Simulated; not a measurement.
# ErAl2Si2, r2SCAN: a self-consistent calculation at fixed positions

Program: an electronic-structure code (development build), plane waves with its own PAW datasets. The cell is a known structure type with other elements put in, at an estimated volume. It was generated, and needn't be a real material.

## Input

Lengths are in Å, energies in eV and positions fractional. Keys for the starting density, mixing and convergence are left out.

```yaml
crystal:
  lattice:
    - [4.146813, 0.0, 0.0]
    - [-2.073406, 3.591246, 0.0]
    - [0.0, 0.0, 6.634703]
  atoms:
    - { symbol: Er, position: [0.0, 0.0, 0.0] }
    - { symbol: Al, position: [0.3333, 0.6667, 0.6418] }
    - { symbol: Al, position: [0.6667, 0.3333, 0.3582] }
    - { symbol: Si, position: [0.3333, 0.6667, 0.2643] }
    - { symbol: Si, position: [0.6667, 0.3333, 0.7357] }
kpoints:
  mp_grid: { grid: [5, 5, 3], shift: [0.0, 0.0, 0.5] }
magnetization:
  spin_polarized: false
scf:
  occupations: { method: fermi_dirac }
  lower_state_search: standard
hamiltonian:
  pseudopotentials: { kind: paw }
  xc: r2scan
basis:
  ecutwfc: 500
```

## Result

- Free energy: -14457.7494 eV per cell, -2891.5499 eV per atom (its zero depends on the PAW datasets)
- Energy extrapolated to zero smearing: -14457.5503 eV per cell
- Valence electrons: 36
- k-points at the start of the run: 24
- Spin: not polarised

Electrons near each atom are the smooth valence density's integral over a sphere (radii in Å: Er 1.40, Al 1.40, Si 1.40). The spheres may overlap, only waves up to 11 Å⁻¹ are summed, and the values aren't ionic charges.

| Atom | Electrons |
|---|---|
| Er 1 | 19.99 |
| Al 2 | 2.24 |
| Al 3 | 2.24 |
| Si 4 | 3.60 |
| Si 5 | 3.60 |

Long-wave Fourier components of the smooth valence density, as its integral over the cell times exp(-iG·r), in electrons:

| h k l | d, Å | Re | Im |
|---|---|---|---|
| 0 0 1 | 6.635 | 16.5 | 0.00 |
| 1 0 0 | 3.591 | 13.5 | 0.00 |
| 0 1 0 | 3.591 | 13.5 | 0.00 |
| 1 -1 0 | 3.591 | 13.5 | 0.00 |
| 0 0 2 | 3.317 | 12.2 | 0.00 |
| 1 0 1 | 3.158 | 14.1 | 0.00 |
| 1 0 -1 | 3.158 | 16.9 | 0.00 |
| 0 1 1 | 3.158 | 16.9 | 0.00 |
| 0 1 -1 | 3.158 | 14.1 | 0.00 |
| 1 -1 1 | 3.158 | 16.9 | 0.00 |
| 1 -1 -1 | 3.158 | 14.1 | 0.00 |
| 0 1 2 | 2.437 | 12.9 | 0.00 |
| 0 1 -2 | 2.437 | 13.0 | 0.00 |
| 1 0 2 | 2.437 | 13.0 | 0.00 |

This state isn't known to be the ground state.
